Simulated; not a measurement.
# C2B4Hf2Mg4, r2SCAN: a self-consistent calculation at fixed positions

Program: an electronic-structure code (development build), plane waves with its own PAW datasets. The cell is a slab in vacuum. It was generated, and needn't be a real material.

## Input

Lengths are in Å, energies in eV and positions fractional. Keys for the starting density, mixing and convergence are left out.

```yaml
crystal:
  lattice:
    - [3.30058, 0.0, 0.0]
    - [2.10728, 5.539322, 0.0]
    - [0.0, 0.0, 23.01240303]
  atoms:
    - { symbol: C, position: [0.050336, 0.868378, 0.44587648] }
    - { symbol: C, position: [0.204422, 0.664642, 0.59345952] }
    - { symbol: B, position: [0.9373, 0.134604, 0.4637152] }
    - { symbol: B, position: [0.060516, 0.921753, 0.61482937] }
    - { symbol: B, position: [0.194741, 0.614935, 0.42225275] }
    - { symbol: B, position: [0.337298, 0.396422, 0.57189664] }
    - { symbol: Hf, position: [0.532278, 0.972456, 0.36936603] }
    - { symbol: Hf, position: [0.654374, 0.755705, 0.51805008] }
    - { symbol: Mg, position: [0.35272, 0.330567, 0.48184616] }
    - { symbol: Mg, position: [0.475668, 0.09837, 0.63063397] }
    - { symbol: Mg, position: [0.808152, 0.420286, 0.40550281] }
    - { symbol: Mg, position: [0.922497, 0.206119, 0.55725255] }
kpoints:
  mp_grid: { grid: [6, 3, 1], shift: [0.0, 0.0, 0.0] }
magnetization:
  spin_polarized: false
scf:
  occupations: { method: fermi_dirac }
  lower_state_search: "off"
hamiltonian:
  pseudopotentials: { kind: paw }
  xc: r2scan
efield:
  axis: 3
  dipole_correction: true
  amplitude: -0.264
basis:
  ecutwfc: 500
```

## Result

- Free energy: -40289.1067 eV per cell, -3357.4256 eV per atom (its zero depends on the PAW datasets)
- Energy extrapolated to zero smearing: -40289.0328 eV per cell
- Valence electrons: 112
- k-points at the start of the run: 10
- Spin: not polarised

Electrons near each atom are the smooth valence density's integral over a sphere (radii in Å: C 1.06, B 1.15, Hf 1.40, Mg 1.40). The spheres may overlap, only waves up to 11 Å⁻¹ are summed, and the values aren't ionic charges.

| Atom | Electrons |
|---|---|
| C 1 | 4.22 |
| C 2 | 3.98 |
| B 3 | 3.43 |
| B 4 | 3.41 |
| B 5 | 3.39 |
| B 6 | 3.41 |
| Hf 7 | 23.76 |
| Hf 8 | 23.99 |
| Mg 9 | 10.27 |
| Mg 10 | 9.76 |
| Mg 11 | 9.85 |
| Mg 12 | 10.23 |

Long-wave Fourier components of the smooth valence density, as its integral over the cell times exp(-iG·r), in electrons:

| h k l | d, Å | Re | Im |
|---|---|---|---|
| 0 0 1 | 23.012 | -94.7 | -9.75 |
| 0 0 2 | 11.506 | 53.2 | 11.9 |
| 0 0 3 | 7.671 | -10.7 | -4.26 |
| 0 0 4 | 5.753 | -12.3 | -8.55 |
| 0 1 0 | 5.539 | 21.1 | 5.93 |
| 0 1 1 | 5.386 | -9.84 | -12.3 |
| 0 1 -1 | 5.386 | -15.9 | -0.54 |
| 0 1 2 | 4.991 | -8.74 | 14.3 |
| 0 1 -2 | 4.991 | -2.67 | 1.20 |
| 0 0 5 | 4.603 | 10.1 | 19.1 |
| 0 1 3 | 4.491 | 20.2 | -10.4 |
| 0 1 -3 | 4.491 | 21.8 | -8.65 |
| 0 1 4 | 3.990 | -15.6 | 4.09 |
| 0 1 -4 | 3.990 | -28.9 | 18.5 |

This state isn't known to be the ground state.
